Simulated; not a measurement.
# Li6Rh5Be4, PBE: a self-consistent calculation at fixed positions

Program: an electronic-structure code (development build), plane waves with its own PAW datasets. The system is an isolated atom, molecule or cluster in a periodic box.

## Input

Lengths are in Å, energies in eV and positions fractional. Keys for the starting density, mixing and convergence are left out.

```yaml
crystal:
  lattice:
    - [17.22886, 0.0, 0.0]
    - [0.0, 17.22886, 0.0]
    - [0.0, 0.0, 17.22886]
  atoms:
    - { symbol: Li, position: [0.401612062, 0.401612062, 0.459964569] }
    - { symbol: Rh, position: [0.303224125, 0.5, 0.5], spin: 1 }
    - { symbol: Be, position: [0.401612062, 0.5, 0.57186688] }
    - { symbol: Li, position: [0.401612062, 0.598387938, 0.459964569] }
    - { symbol: Rh, position: [0.5, 0.303224125, 0.5], spin: 1 }
    - { symbol: Li, position: [0.598387938, 0.401612062, 0.459964569] }
    - { symbol: Li, position: [0.5, 0.5, 0.355609921] }
    - { symbol: Rh, position: [0.5, 0.5, 0.5], spin: 1 }
    - { symbol: Be, position: [0.5, 0.401612062, 0.57186688] }
    - { symbol: Be, position: [0.598387938, 0.5, 0.57186688] }
    - { symbol: Li, position: [0.5, 0.5, 0.683769191] }
    - { symbol: Li, position: [0.598387938, 0.598387938, 0.459964569] }
    - { symbol: Rh, position: [0.5, 0.696775875, 0.5], spin: 1 }
    - { symbol: Be, position: [0.5, 0.598387938, 0.57186688] }
    - { symbol: Rh, position: [0.696775875, 0.5, 0.5], spin: 1 }
kpoints:
  mp_grid: { grid: [1, 1, 1], shift: [0.0, 0.0, 0.0] }
magnetization:
  spin_polarized: true
scf:
  occupations: { method: gaussian, width: 0.1348 }
hamiltonian:
  pseudopotentials: { kind: paw }
  xc: pbe
total_charge: -1
basis:
  ecutwfc: 420
```

## Result

- Free energy: -33600.2826 eV per cell, -2240.0188 eV per atom (its zero depends on the PAW datasets)
- Energy extrapolated to zero smearing: -33600.2518 eV per cell
- Valence electrons: 112
- k-points at the start of the run: 1 (the crystal's symmetry wasn't imposed)
- Spin: collinear
- Total spin moment of the cell: about 0.0 μB

Electrons near each atom are the smooth valence density's integral over a sphere (radii in Å: Li 1.40, Rh 1.40, Be 1.31). The spheres may overlap, only waves up to 11 Å⁻¹ are summed, and the values aren't ionic charges. The spin moments are the program's own, from other spheres that don't overlap.

| Atom | Electrons | Spin moment, μB |
|---|---|---|
| Li 1 | 2.91 | 0.00 |
| Rh 2 | 16.08 | -0.23 |
| Be 3 | 2.27 | 0.01 |
| Li 4 | 2.91 | 0.00 |
| Rh 5 | 16.08 | 0.23 |
| Li 6 | 2.91 | 0.00 |
| Li 7 | 2.46 | 0.00 |
| Rh 8 | 16.65 | 0.00 |
| Be 9 | 2.27 | -0.01 |
| Be 10 | 2.27 | 0.01 |
| Li 11 | 2.47 | 0.00 |
| Li 12 | 2.91 | 0.00 |
| Rh 13 | 16.08 | 0.23 |
| Be 14 | 2.27 | -0.01 |
| Rh 15 | 16.08 | -0.23 |

Long-wave Fourier components of the smooth valence density, as its integral over the cell times exp(-iG·r), in electrons:

| h k l | d, Å | Re | Im |
|---|---|---|---|
| 0 0 1 | 17.229 | -106 | 1.02 |
| 0 1 0 | 17.229 | -84.1 | 0.00 |
| 1 0 0 | 17.229 | -84.1 | 0.00 |
| 0 1 1 | 12.183 | 79.0 | -1.08 |
| 0 1 -1 | 12.183 | 79.0 | 1.08 |
| 1 0 1 | 12.183 | 79.0 | -1.08 |
| 1 0 -1 | 12.183 | 79.0 | 1.08 |
| 1 1 0 | 12.183 | 57.6 | 0.00 |
| 1 -1 0 | 12.183 | 57.6 | 0.00 |
| 1 1 1 | 9.947 | -53.2 | 1.06 |
| 1 1 -1 | 9.947 | -53.2 | -1.06 |
| 1 -1 1 | 9.947 | -53.2 | 1.06 |
| 1 -1 -1 | 9.947 | -53.2 | -1.06 |
| 0 0 2 | 8.614 | 92.5 | 0.12 |

This state isn't known to be the ground state.
